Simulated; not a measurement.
# YSi2Pt2, PBE: a self-consistent calculation at fixed positions

Program: an electronic-structure code (development build), plane waves with its own PAW datasets. The cell matches entry 1538208 of the Crystallography Open Database, at 1.014 times its volume per atom.

## Input

Lengths are in Å, energies in eV and positions fractional. Keys for the starting density, mixing and convergence are left out.

```yaml
crystal:
  lattice:
    - [0.0, 4.179863, 0.0]
    - [4.179863, 0.0, 0.0]
    - [2.089932, 2.089932, -4.929458]
  atoms:
    - { symbol: "Y", position: [0.0, 0.0, 0.0] }
    - { symbol: Si, position: [0.375, 0.375, 0.25] }
    - { symbol: Si, position: [0.625, 0.625, 0.75] }
    - { symbol: Pt, position: [0.75, 0.25, 0.5] }
    - { symbol: Pt, position: [0.25, 0.75, 0.5] }
kpoints:
  mp_grid: { grid: [5, 5, 4], shift: [0.5, 0.5, 0.0] }
magnetization:
  spin_polarized: false
scf:
  occupations: { method: fermi_dirac }
  lower_state_search: "off"
hamiltonian:
  pseudopotentials: { kind: paw }
  xc: pbe
basis:
  ecutwfc: 420
```

## Result

- Free energy: -30171.4368 eV per cell, -6034.2874 eV per atom (its zero depends on the PAW datasets)
- Energy extrapolated to zero smearing: -30171.3851 eV per cell
- Valence electrons: 55
- k-points at the start of the run: 33
- Spin: not polarised

Electrons near each atom are the smooth valence density's integral over a sphere (radii in Å: Y 1.40, Si 1.40, Pt 1.40). The spheres may overlap, only waves up to 11 Å⁻¹ are summed, and the values aren't ionic charges.

| Atom | Electrons |
|---|---|
| Y 1 | 8.83 |
| Si 2 | 3.86 |
| Si 3 | 3.86 |
| Pt 4 | 17.29 |
| Pt 5 | 17.29 |

Long-wave Fourier components of the smooth valence density, as its integral over the cell times exp(-iG·r), in electrons:

| h k l | d, Å | Re | Im |
|---|---|---|---|
| 0 0 1 | 4.929 | -21.5 | 0.00 |
| 0 1 1 | 3.848 | 4.06 | 0.00 |
| 1 0 1 | 3.848 | 4.06 | 0.00 |
| 0 1 0 | 3.848 | 4.06 | 0.00 |
| 1 0 0 | 3.848 | 4.06 | 0.00 |
| 1 1 1 | 2.956 | -14.3 | 0.00 |
| 1 -1 0 | 2.956 | -14.3 | 0.00 |
| 0 1 2 | 2.583 | 5.16 | 0.00 |
| 0 1 -1 | 2.583 | 5.15 | 0.00 |
| 1 0 2 | 2.583 | 5.16 | 0.00 |
| 1 0 -1 | 2.583 | 5.15 | 0.00 |
| 1 1 2 | 2.535 | 22.3 | 0.00 |
| 1 1 0 | 2.535 | 22.3 | 0.00 |
| 1 -1 1 | 2.535 | 22.3 | 0.00 |

This state isn't known to be the ground state.
